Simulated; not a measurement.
# Sm8O8Cl7Br, a composed functional: a self-consistent calculation at fixed positions

Program: an electronic-structure code (development build), plane waves with its own PAW datasets. The cell is a crystal's, with a point defect. It was generated, and needn't be a real material. It carries a charge of +2 e.

## Input

Lengths are in Å, energies in eV and positions fractional. Keys for the starting density, mixing and convergence are left out.

```yaml
crystal:
  lattice:
    - [4.10005, 0.342892, -6.978649]
    - [0.190291, 8.104403, -0.293565]
    - [3.771604, -0.152601, 6.784055]
  atoms:
    - { symbol: Sm, position: [0.410099, 0.250056, 0.589509] }
    - { symbol: Sm, position: [0.414018, 0.74904, 0.583848] }
    - { symbol: Sm, position: [0.913742, 0.255188, 0.08643] }
    - { symbol: Sm, position: [0.920538, 0.748709, 0.088856] }
    - { symbol: Sm, position: [0.333143, 0.998349, 0.169265] }
    - { symbol: Sm, position: [0.341189, 0.506955, 0.166231] }
    - { symbol: Sm, position: [0.83478, 0.997801, 0.666896] }
    - { symbol: Sm, position: [0.837656, 0.498836, 0.66886] }
    - { symbol: O, position: [0.000346, 0.002363, 0.001615] }
    - { symbol: O, position: [0.99537, 0.49992, 0.00119] }
    - { symbol: O, position: [0.502042, 0.001484, 0.504223] }
    - { symbol: O, position: [0.499538, 0.505233, 0.501698] }
    - { symbol: O, position: [0.247834, 0.24804, 0.248741] }
    - { symbol: O, position: [0.246003, 0.74585, 0.243807] }
    - { symbol: O, position: [0.742502, 0.245132, 0.747437] }
    - { symbol: O, position: [0.752067, 0.748724, 0.752516] }
    - { symbol: Cl, position: [0.189447, 0.248724, 0.817207] }
    - { symbol: Cl, position: [0.182428, 0.744702, 0.813897] }
    - { symbol: Cl, position: [0.683956, 0.250534, 0.311936] }
    - { symbol: Cl, position: [0.684478, 0.74606, 0.311819] }
    - { symbol: Cl, position: [0.067154, 0.000921, 0.435609] }
    - { symbol: Cl, position: [0.063437, 0.501653, 0.435381] }
    - { symbol: Cl, position: [0.561772, 0.002547, 0.930653] }
    - { symbol: Br, position: [0.565516, 0.500518, 0.938454] }
kpoints:
  mp_grid: { grid: [3, 3, 3], shift: [0.0, 0.5, 0.5] }
magnetization:
  spin_polarized: false
scf:
  occupations: { method: fermi_dirac }
  lower_state_search: "off"
hamiltonian:
  pseudopotentials: { kind: paw }
  xc:
    exchange: { pbe: { weight: 1.0, kappa: 1.122, mu: 0.1862 } }
    correlation: lda
total_charge: 2
basis:
  ecutwfc: 420
```

## Result

- Free energy: -81330.4717 eV per cell, -3388.7697 eV per atom (its zero depends on the PAW datasets)
- Energy extrapolated to zero smearing: -81328.3656 eV per cell
- Valence electrons: 230
- k-points at the start of the run: 14
- Spin: not polarised

Electrons near each atom are the smooth valence density's integral over a sphere (radii in Å: Sm 1.40, O 0.95, Cl 1.28, Br 1.40). The spheres may overlap, only waves up to 11 Å⁻¹ are summed, and the values aren't ionic charges.

| Atom | Electrons |
|---|---|
| Sm 1 | 13.61 |
| Sm 2 | 13.64 |
| Sm 3 | 13.63 |
| Sm 4 | 13.66 |
| Sm 5 | 13.64 |
| Sm 6 | 13.64 |
| Sm 7 | 13.63 |
| Sm 8 | 13.63 |
| O 9 | 5.70 |
| O 10 | 5.71 |
| O 11 | 5.70 |
| O 12 | 5.70 |
| O 13 | 5.69 |
| O 14 | 5.73 |
| O 15 | 5.69 |
| O 16 | 5.70 |
| Cl 17 | 6.24 |
| Cl 18 | 6.24 |
| Cl 19 | 6.24 |
| Cl 20 | 6.24 |
| Cl 21 | 6.24 |
| Cl 22 | 6.24 |
| Cl 23 | 6.23 |
| Br 24 | 6.16 |

Long-wave Fourier components of the smooth valence density, as the integral over the cell of the density times exp(-iG·r), in electrons:

| h k l | d, Å | Re | Im |
|---|---|---|---|
| 0 1 0 | 8.082 | -0.74 | 0.84 |
| 1 0 0 | 6.959 | 0.37 | -0.71 |
| 1 0 -1 | 6.862 | 64.6 | 1.09 |
| 0 0 1 | 6.688 | 0.21 | -0.15 |
| 1 1 0 | 5.483 | 0.14 | -0.13 |
| 1 1 -1 | 5.423 | 2.32 | 1.98 |
| 0 1 1 | 5.163 | 0.57 | 0.63 |
| 0 1 -1 | 5.143 | -1.47 | -0.81 |
| 1 -1 0 | 5.087 | -1.11 | -0.73 |
| 1 -1 -1 | 5.058 | -0.81 | -1.00 |
| 0 2 0 | 4.041 | -0.53 | -2.16 |
| 2 0 -1 | 4.035 | 1.03 | 1.13 |
| 1 0 1 | 3.929 | 0.56 | -0.06 |
| 1 0 -2 | 3.877 | 0.98 | -0.93 |

This state isn't known to be the ground state. Spin polarisation was switched off, and a magnetic state may lie much lower.
